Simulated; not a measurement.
# Y4F12, a composed functional: a self-consistent calculation at fixed positions

Program: an electronic-structure code (development build), plane waves with its own PAW datasets. The cell is a slab in vacuum. It was generated, and needn't be a real material.

## Input

Lengths are in Å, energies in eV and positions fractional. Keys for the starting density, mixing and convergence are left out.

```yaml
crystal:
  lattice:
    - [4.506125, 0.0, 0.0]
    - [-0.124791, -6.968652, 0.0]
    - [0.0, 0.0, 22.66668722]
  atoms:
    - { symbol: "Y", position: [0.063116, 0.26045, 0.38397005] }
    - { symbol: "Y", position: [0.619856, 0.768464, 0.61295169] }
    - { symbol: "Y", position: [0.487585, 0.252482, 0.5352465] }
    - { symbol: "Y", position: [0.953691, 0.744834, 0.46399117] }
    - { symbol: F, position: [0.423617, 0.072928, 0.62500034] }
    - { symbol: F, position: [0.848069, 0.943464, 0.37499966] }
    - { symbol: F, position: [0.151113, 0.44522, 0.47938061] }
    - { symbol: F, position: [0.658214, 0.566631, 0.52566786] }
    - { symbol: F, position: [0.663883, 0.953414, 0.52624961] }
    - { symbol: F, position: [0.16893, 0.077496, 0.47753181] }
    - { symbol: F, position: [0.882543, 0.5486, 0.37582115] }
    - { symbol: F, position: [0.40549, 0.472325, 0.62368338] }
    - { symbol: F, position: [0.614155, 0.253594, 0.43260898] }
    - { symbol: F, position: [0.135572, 0.749871, 0.56311413] }
    - { symbol: F, position: [0.929039, 0.260122, 0.57749288] }
    - { symbol: F, position: [0.412771, 0.757759, 0.41714682] }
kpoints:
  mp_grid: { grid: [4, 3, 1], shift: [0.5, 0.0, 0.0] }
magnetization:
  spin_polarized: false
scf:
  occupations: { method: fermi_dirac, width: 0.1189 }
  lower_state_search: "off"
hamiltonian:
  pseudopotentials: { kind: paw }
  xc: { exchange: { pbe: 0.81, b88: 0.19 }, correlation: lyp }
efield:
  axis: 3
  dipole_correction: true
basis:
  ecutwfc: 420
```

## Result

- Free energy: -25143.2579 eV per cell, -1571.4536 eV per atom (its zero depends on the PAW datasets)
- Energy extrapolated to zero smearing: -25143.2578 eV per cell
- Valence electrons: 128
- k-points at the start of the run: 6
- Spin: not polarised

Electrons near each atom are the smooth valence density's integral over a sphere (radii in Å: Y 1.40, F 0.96). The spheres may overlap, only waves up to 11 Å⁻¹ are summed, and the values aren't ionic charges.

| Atom | Electrons |
|---|---|
| Y 1 | 8.61 |
| Y 2 | 8.59 |
| Y 3 | 8.74 |
| Y 4 | 8.64 |
| F 5 | 6.66 |
| F 6 | 6.64 |
| F 7 | 6.71 |
| F 8 | 6.74 |
| F 9 | 6.74 |
| F 10 | 6.71 |
| F 11 | 6.68 |
| F 12 | 6.65 |
| F 13 | 6.69 |
| F 14 | 6.69 |
| F 15 | 6.69 |
| F 16 | 6.66 |

Long-wave Fourier components of the smooth valence density, as its integral over the cell times exp(-iG·r), in electrons:

| h k l | d, Å | Re | Im |
|---|---|---|---|
| 0 0 1 | 22.667 | -110 | -0.20 |
| 0 0 2 | 11.333 | 64.8 | -0.10 |
| 0 0 3 | 7.556 | -15.2 | 1.03 |
| 0 1 0 | 6.969 | -1.04 | -0.57 |
| 0 1 1 | 6.661 | -0.20 | 0.97 |
| 0 1 -1 | 6.661 | 2.15 | 0.19 |
| 0 1 2 | 5.936 | 0.77 | -1.21 |
| 0 1 -2 | 5.936 | -2.31 | -0.10 |
| 0 0 4 | 5.667 | -17.1 | -2.26 |
| 0 1 3 | 5.122 | -0.35 | 1.26 |
| 0 1 -3 | 5.122 | 1.29 | 0.41 |
| 0 0 5 | 4.533 | 23.0 | 3.24 |
| 1 0 0 | 4.505 | -1.72 | 5.49 |
| 1 0 1 | 4.419 | 5.67 | -21.7 |

This state isn't known to be the ground state.
